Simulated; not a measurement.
# SBi2Te2Se, a composed functional: a self-consistent calculation at fixed positions

Program: an electronic-structure code (development build), plane waves with its own PAW datasets. The cell is a crystal's, with a point defect. It was generated, and needn't be a real material.

## Input

Lengths are in Å, energies in eV and positions fractional. Keys for the starting density, mixing and convergence are left out.

```yaml
crystal:
  lattice:
    - [0.982215, -4.482677, -0.008434]
    - [0.987795, -2.144807, -3.902182]
    - [9.789704, 4.390135, -0.062133]
  atoms:
    - { symbol: S, position: [0.039762, 0.970666, 0.996431] }
    - { symbol: Bi, position: [0.800873, 0.608018, 0.179929] }
    - { symbol: Bi, position: [0.222329, 0.379222, 0.837736] }
    - { symbol: Te, position: [0.555725, 0.216163, 0.366651] }
    - { symbol: Te, position: [0.394407, 0.796454, 0.629969] }
    - { symbol: Se, position: [0.017651, 0.40951, 0.483979] }
kpoints:
  mp_grid: { grid: [5, 5, 2], shift: [0.5, 0.0, 0.5] }
magnetization:
  spin_polarized: false
scf:
  occupations: { method: fermi_dirac, width: 0.0557 }
  lower_state_search: "off"
hamiltonian:
  pseudopotentials: { kind: paw }
  xc: { exchange: { b88: 0.74, rpbe: 0.26 }, correlation: vwn5 }
total_charge: -1
basis:
  ecutwfc: 420
```

## Result

- Free energy: -45611.2768 eV per cell, -7601.8795 eV per atom (its zero depends on the PAW datasets)
- Energy extrapolated to zero smearing: -45611.2553 eV per cell
- Valence electrons: 85
- k-points at the start of the run: 25
- Spin: not polarised

Electrons near each atom are the smooth valence density's integral over a sphere (radii in Å: S 1.32, Bi 1.40, Te 1.40, Se 1.40). The spheres may overlap, only waves up to 11 Å⁻¹ are summed, and the values aren't ionic charges.

| Atom | Electrons |
|---|---|
| S 1 | 5.19 |
| Bi 2 | 12.75 |
| Bi 3 | 12.71 |
| Te 4 | 14.15 |
| Te 5 | 14.14 |
| Se 6 | 15.09 |

Long-wave Fourier components of the smooth valence density, as its integral over the cell times exp(-iG·r), in electrons:

| h k l | d, Å | Re | Im |
|---|---|---|---|
| 0 0 1 | 10.407 | -16.9 | -2.37 |
| 0 0 2 | 5.203 | 3.17 | 4.29 |
| 1 1 0 | 3.946 | -18.2 | -4.61 |
| 1 0 -1 | 3.922 | -18.0 | 2.66 |
| 0 1 0 | 3.895 | -16.1 | -6.81 |
| 1 1 -1 | 3.837 | -2.25 | 1.95 |
| 1 0 0 | 3.836 | 1.29 | -5.69 |
| 0 1 1 | 3.821 | -2.12 | 8.94 |
| 1 1 1 | 3.558 | 8.83 | 9.16 |
| 1 0 -2 | 3.524 | 9.11 | -3.70 |
| 0 1 -1 | 3.496 | 8.58 | 3.61 |
| 0 0 3 | 3.469 | -9.13 | 0.23 |
| 1 0 1 | 3.345 | 27.5 | 0.48 |
| 0 1 2 | 3.342 | 30.9 | -8.93 |

This state isn't known to be the ground state.
